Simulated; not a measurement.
# CaB6, a composed functional: a self-consistent calculation at fixed positions

Program: an electronic-structure code (development build), plane waves with its own PAW datasets. The cell matches entry 1010302 of the Crystallography Open Database, at 1.014 times its volume per atom.

## Input

Lengths are in Å, energies in eV and positions fractional. Keys for the starting density, mixing and convergence are left out.

```yaml
crystal:
  lattice:
    - [4.169288, 0.0, 0.0]
    - [0.0, 4.169288, 0.0]
    - [0.0, 0.0, 4.169288]
  atoms:
    - { symbol: Ca, position: [0.0, 0.0, 0.0] }
    - { symbol: B, position: [0.5, 0.5, 0.2] }
    - { symbol: B, position: [0.5, 0.5, 0.8] }
    - { symbol: B, position: [0.2, 0.5, 0.5] }
    - { symbol: B, position: [0.8, 0.5, 0.5] }
    - { symbol: B, position: [0.5, 0.2, 0.5] }
    - { symbol: B, position: [0.5, 0.8, 0.5] }
kpoints:
  mp_grid: { grid: [3, 3, 3], shift: [0, 0, 0] }
magnetization:
  spin_polarized: false
scf:
  occupations: { method: fermi_dirac, width: 0.0784 }
hamiltonian:
  pseudopotentials: { kind: paw }
  xc:
    exchange: hjs_pbesol
    correlation: pbesol
    exx: { coeff: 0.211, omega: 0.17 }
basis:
  ecutwfc: 420
```

## Result

The hybrid ran on the mesh above. Its free energy and density were then corrected to a 4×4×4 mesh, by adding the change that a PBEsol run showed between the two meshes.

- Free energy: -2724.5476 eV per cell, -389.2211 eV per atom (its zero depends on the PAW datasets)
- Valence electrons: 28
- k-points at the start of the run: 4
- Spin: not polarised

Electrons near each atom are the smooth valence density's integral over a sphere (radii in Å: Ca 1.40, B 1.15). The spheres may overlap, only waves up to 11 Å⁻¹ are summed, and the values aren't ionic charges.

| Atom | Electrons |
|---|---|
| Ca 1 | 8.30 |
| B 2 | 3.53 |
| B 3 | 3.53 |
| B 4 | 3.53 |
| B 5 | 3.53 |
| B 6 | 3.53 |
| B 7 | 3.53 |

Long-wave Fourier components of the smooth valence density, as its integral over the cell times exp(-iG·r), in electrons:

| h k l | d, Å | Re | Im |
|---|---|---|---|
| 0 1 1 | 2.948 | 6.50 | 0.00 |
| 0 1 -1 | 2.948 | 6.50 | 0.00 |
| 1 0 1 | 2.948 | 6.50 | 0.00 |
| 1 0 -1 | 2.948 | 6.50 | 0.00 |
| 1 1 0 | 2.948 | 6.50 | 0.00 |
| 1 -1 0 | 2.948 | 6.50 | 0.00 |
| 1 1 1 | 2.407 | 6.35 | 0.00 |
| 1 1 -1 | 2.407 | 6.35 | 0.00 |
| 1 -1 1 | 2.407 | 6.35 | 0.00 |
| 1 -1 -1 | 2.407 | 6.35 | 0.00 |
| 0 0 2 | 2.085 | 5.21 | 0.00 |
| 0 2 0 | 2.085 | 5.21 | 0.00 |
| 2 0 0 | 2.085 | 5.21 | 0.00 |
| 0 1 2 | 1.865 | 3.24 | 0.00 |

This state isn't known to be the ground state.
